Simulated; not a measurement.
# Cs2Lu2Ag2F6, PBE with spin-orbit coupling: a self-consistent calculation at fixed positions

Program: an electronic-structure code (development build), plane waves with its own PAW datasets. The cell is a known structure type with other elements put in, then strained and with its atoms displaced. It was generated, and needn't be a real material.

## Input

Lengths are in Å, energies in eV and positions fractional. Keys for the starting density, mixing and convergence are left out.

```yaml
crystal:
  lattice:
    - [3.759758, 0.015309, 0.034352]
    - [1.850872, -7.407761, 0.044782]
    - [-0.090225, 0.038266, -9.853485]
  atoms:
    - { symbol: Cs, position: [0.682345, 0.508974, 0.252016] }
    - { symbol: Cs, position: [0.282996, 0.50464, 0.750748] }
    - { symbol: Lu, position: [0.986508, 0.994734, 0.521012] }
    - { symbol: Lu, position: [0.959596, 0.982744, 0.991817] }
    - { symbol: Ag, position: [0.442346, 0.109795, 0.23051] }
    - { symbol: Ag, position: [0.536071, 0.919095, 0.750485] }
    - { symbol: F, position: [0.364823, 0.25013, 0.432564] }
    - { symbol: F, position: [0.542702, 0.778591, 0.928632] }
    - { symbol: F, position: [0.66239, 0.749833, 0.569307] }
    - { symbol: F, position: [0.422546, 0.236802, 0.060861] }
    - { symbol: F, position: [0.099984, 0.857888, 0.264553] }
    - { symbol: F, position: [0.942036, 0.136448, 0.77682] }
kpoints:
  mp_grid: { grid: [5, 3, 2], shift: [0.0, 0.5, 0.5] }
magnetization:
  noncollinear: true
  spin_orbit: true
scf:
  occupations: { method: fermi_dirac }
hamiltonian:
  pseudopotentials: { kind: paw_fr }
  xc: pbe
basis:
  ecutwfc: 420
```

## Result

- Free energy: -60889.7170 eV per cell, -5074.1431 eV per atom (its zero depends on the PAW datasets)
- Energy extrapolated to zero smearing: -60889.6730 eV per cell
- Valence electrons: 148
- k-points at the start of the run: 15
- Spin: spinor wavefunctions, with every site's spin moment under 0.01 μB

Electrons near each atom are the smooth valence density's integral over a sphere (radii in Å: Cs 1.40, Lu 1.40, Ag 1.40, F 0.96). The spheres may overlap, only waves up to 11 Å⁻¹ are summed, and the values aren't ionic charges.

| Atom | Electrons |
|---|---|
| Cs 1 | 6.69 |
| Cs 2 | 6.70 |
| Lu 3 | 22.55 |
| Lu 4 | 22.61 |
| Ag 5 | 18.23 |
| Ag 6 | 18.26 |
| F 7 | 6.64 |
| F 8 | 6.70 |
| F 9 | 6.67 |
| F 10 | 6.72 |
| F 11 | 6.62 |
| F 12 | 6.66 |

Long-wave Fourier components of the smooth valence density, as its integral over the cell times exp(-iG·r), in electrons:

| h k l | d, Å | Re | Im |
|---|---|---|---|
| 0 0 1 | 9.852 | 2.93 | 4.88 |
| 0 1 0 | 7.415 | 71.0 | 1.27 |
| 0 1 -1 | 5.947 | 23.4 | -7.55 |
| 0 1 1 | 5.903 | -16.0 | 5.06 |
| 0 0 2 | 4.926 | 2.31 | -3.20 |
| 0 1 -2 | 4.118 | 18.3 | 6.73 |
| 0 1 2 | 4.089 | 15.6 | -0.48 |
| 0 2 0 | 3.708 | 30.7 | 3.86 |
| 1 0 0 | 3.651 | -0.71 | 2.20 |
| 1 1 0 | 3.637 | 7.04 | 8.93 |
| 0 2 -1 | 3.479 | 16.0 | -7.62 |
| 0 2 1 | 3.461 | -15.2 | 8.83 |
| 1 0 -1 | 3.441 | 7.20 | -2.48 |
| 1 1 -1 | 3.434 | -10.3 | 1.68 |

This state isn't known to be the ground state.
